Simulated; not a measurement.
# Te2Au2Rb2, PBE: a self-consistent calculation at fixed positions

Program: an electronic-structure code (development build), plane waves with its own PAW datasets. The cell is strained, with displaced atoms. It was generated, and needn't be a real material.

## Input

Lengths are in Å, energies in eV and positions fractional. Keys for the starting density, mixing and convergence are left out.

```yaml
crystal:
  lattice:
    - [6.305697, -0.089359, -0.065142]
    - [-0.076443, 5.107292, -0.148037]
    - [-0.079068, -0.210045, 7.191894]
  atoms:
    - { symbol: Te, position: [0.258546, 0.95929, 0.285222] }
    - { symbol: Te, position: [0.743516, 0.007115, 0.698264] }
    - { symbol: Au, position: [0.019246, 0.970967, 0.018079] }
    - { symbol: Au, position: [0.480063, 0.984757, 0.002056] }
    - { symbol: Rb, position: [0.251899, 0.478774, 0.696746] }
    - { symbol: Rb, position: [0.742103, 0.520822, 0.286873] }
kpoints:
  mp_grid: { grid: [3, 4, 3], shift: [0.0, 0.5, 0.5] }
magnetization:
  spin_polarized: false
scf:
  occupations: { method: fermi_dirac }
  lower_state_search: "off"
hamiltonian:
  pseudopotentials: { kind: paw }
  xc: pbe
basis:
  ecutwfc: 420
```

## Result

- Free energy: -46796.8279 eV per cell, -7799.4713 eV per atom (its zero depends on the PAW datasets)
- Energy extrapolated to zero smearing: -46796.8277 eV per cell
- Valence electrons: 88
- k-points at the start of the run: 18
- Spin: not polarised

Electrons near each atom are the smooth valence density's integral over a sphere (radii in Å: Te 1.40, Au 1.40, Rb 1.40). The spheres may overlap, only waves up to 11 Å⁻¹ are summed, and the values aren't ionic charges.

| Atom | Electrons |
|---|---|
| Te 1 | 14.32 |
| Te 2 | 14.08 |
| Au 3 | 17.90 |
| Au 4 | 17.88 |
| Rb 5 | 7.44 |
| Rb 6 | 7.45 |

Long-wave Fourier components of the smooth valence density, as the integral over the cell of the density times exp(-iG·r), in electrons:

| h k l | d, Å | Re | Im |
|---|---|---|---|
| 0 0 1 | 7.181 | 22.6 | -2.77 |
| 1 0 0 | 6.302 | -1.76 | -4.09 |
| 0 1 0 | 5.099 | 44.2 | 7.11 |
| 1 0 -1 | 4.791 | 13.0 | -3.33 |
| 1 0 1 | 4.685 | -12.3 | -5.58 |
| 0 1 -1 | 4.278 | 20.8 | 5.31 |
| 0 1 1 | 4.047 | 30.4 | 1.98 |
| 1 -1 0 | 4.024 | -3.35 | -4.16 |
| 1 1 0 | 3.907 | 1.53 | -2.02 |
| 0 0 2 | 3.591 | -0.53 | -6.23 |
| 1 -1 1 | 3.559 | -30.1 | -5.21 |
| 1 1 -1 | 3.520 | 29.6 | -0.14 |
| 1 -1 -1 | 3.464 | 29.2 | -6.75 |
| 1 1 1 | 3.350 | -28.4 | -6.98 |

This state isn't known to be the ground state.
